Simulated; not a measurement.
# Cl2O8C2Co4, a composed functional: a self-consistent calculation at fixed positions

Program: an electronic-structure code (development build), plane waves with its own PAW datasets. The cell is a known structure type with other elements put in, then strained and with its atoms displaced. It was generated, and needn't be a real material.

## Input

Lengths are in Å, energies in eV and positions fractional. Keys for the starting density, mixing and convergence are left out.

```yaml
crystal:
  lattice:
    - [6.591842, 0.033936, 0.084093]
    - [0.03252, 6.329649, -0.14724]
    - [-0.032091, -0.110599, 4.779134]
  atoms:
    - { symbol: Cl, position: [0.237934, 0.268881, 0.869909] }
    - { symbol: Cl, position: [0.797775, 0.750928, 0.171366] }
    - { symbol: O, position: [0.439701, 0.772821, 0.663049] }
    - { symbol: O, position: [0.526651, 0.304352, 0.381182] }
    - { symbol: C, position: [0.244721, 0.765205, 0.484523] }
    - { symbol: C, position: [0.77214, 0.257698, 0.528608] }
    - { symbol: O, position: [0.059912, 0.749746, 0.756838] }
    - { symbol: O, position: [0.930631, 0.244525, 0.241015] }
    - { symbol: O, position: [0.209909, 0.539946, 0.292819] }
    - { symbol: O, position: [0.800123, 0.070918, 0.697508] }
    - { symbol: O, position: [0.828597, 0.441281, 0.714513] }
    - { symbol: O, position: [0.189143, 0.934031, 0.305586] }
    - { symbol: Co, position: [0.983662, 0.955987, 0.911725] }
    - { symbol: Co, position: [0.992953, 0.487807, 0.012866] }
    - { symbol: Co, position: [0.251781, 0.257409, 0.359247] }
    - { symbol: Co, position: [0.709137, 0.75866, 0.661736] }
kpoints:
  mp_grid: { grid: [3, 3, 4], shift: [0.5, 0.0, 0.0] }
magnetization:
  spin_polarized: false
scf:
  occupations: { method: fermi_dirac }
  lower_state_search: "off"
hamiltonian:
  pseudopotentials: { kind: paw }
  xc: { exchange: { rpbe: 0.46, b88: 0.54 }, correlation: lyp }
basis:
  ecutwfc: 420
```

## Result

- Free energy: -27746.4213 eV per cell, -1734.1513 eV per atom (its zero depends on the PAW datasets)
- Energy extrapolated to zero smearing: -27746.1976 eV per cell
- Valence electrons: 138
- k-points at the start of the run: 19
- Spin: not polarised

Electrons near each atom are the smooth valence density's integral over a sphere (radii in Å: Cl 1.28, O 0.95, C 1.06, Co 1.39). The spheres may overlap, only waves up to 11 Å⁻¹ are summed, and the values aren't ionic charges.

| Atom | Electrons |
|---|---|
| Cl 1 | 6.30 |
| Cl 2 | 6.38 |
| O 3 | 5.66 |
| O 4 | 5.49 |
| C 5 | 3.95 |
| C 6 | 3.96 |
| O 7 | 5.84 |
| O 8 | 5.56 |
| O 9 | 5.64 |
| O 10 | 5.80 |
| O 11 | 5.78 |
| O 12 | 5.71 |
| Co 13 | 18.29 |
| Co 14 | 17.41 |
| Co 15 | 17.05 |
| Co 16 | 16.82 |

Long-wave Fourier components of the smooth valence density, as its integral over the cell times exp(-iG·r), in electrons:

| h k l | d, Å | Re | Im |
|---|---|---|---|
| 1 0 0 | 6.592 | 37.2 | 0.29 |
| 0 1 0 | 6.324 | -2.37 | 2.55 |
| 0 0 1 | 4.775 | -1.85 | 8.08 |
| 1 1 0 | 4.587 | -19.2 | 2.49 |
| 1 -1 0 | 4.540 | 19.3 | 2.76 |
| 0 1 -1 | 3.899 | 24.4 | -6.89 |
| 1 0 1 | 3.879 | 4.27 | 6.00 |
| 1 0 -1 | 3.856 | 60.3 | 0.61 |
| 0 1 1 | 3.728 | -29.6 | 13.9 |
| 1 1 -1 | 3.358 | -2.56 | -1.73 |
| 1 -1 1 | 3.354 | -9.51 | 0.69 |
| 2 0 0 | 3.296 | -9.41 | 3.01 |
| 1 1 1 | 3.261 | 1.77 | 9.18 |
| 1 -1 -1 | 3.230 | -3.00 | -6.26 |

This state isn't known to be the ground state.
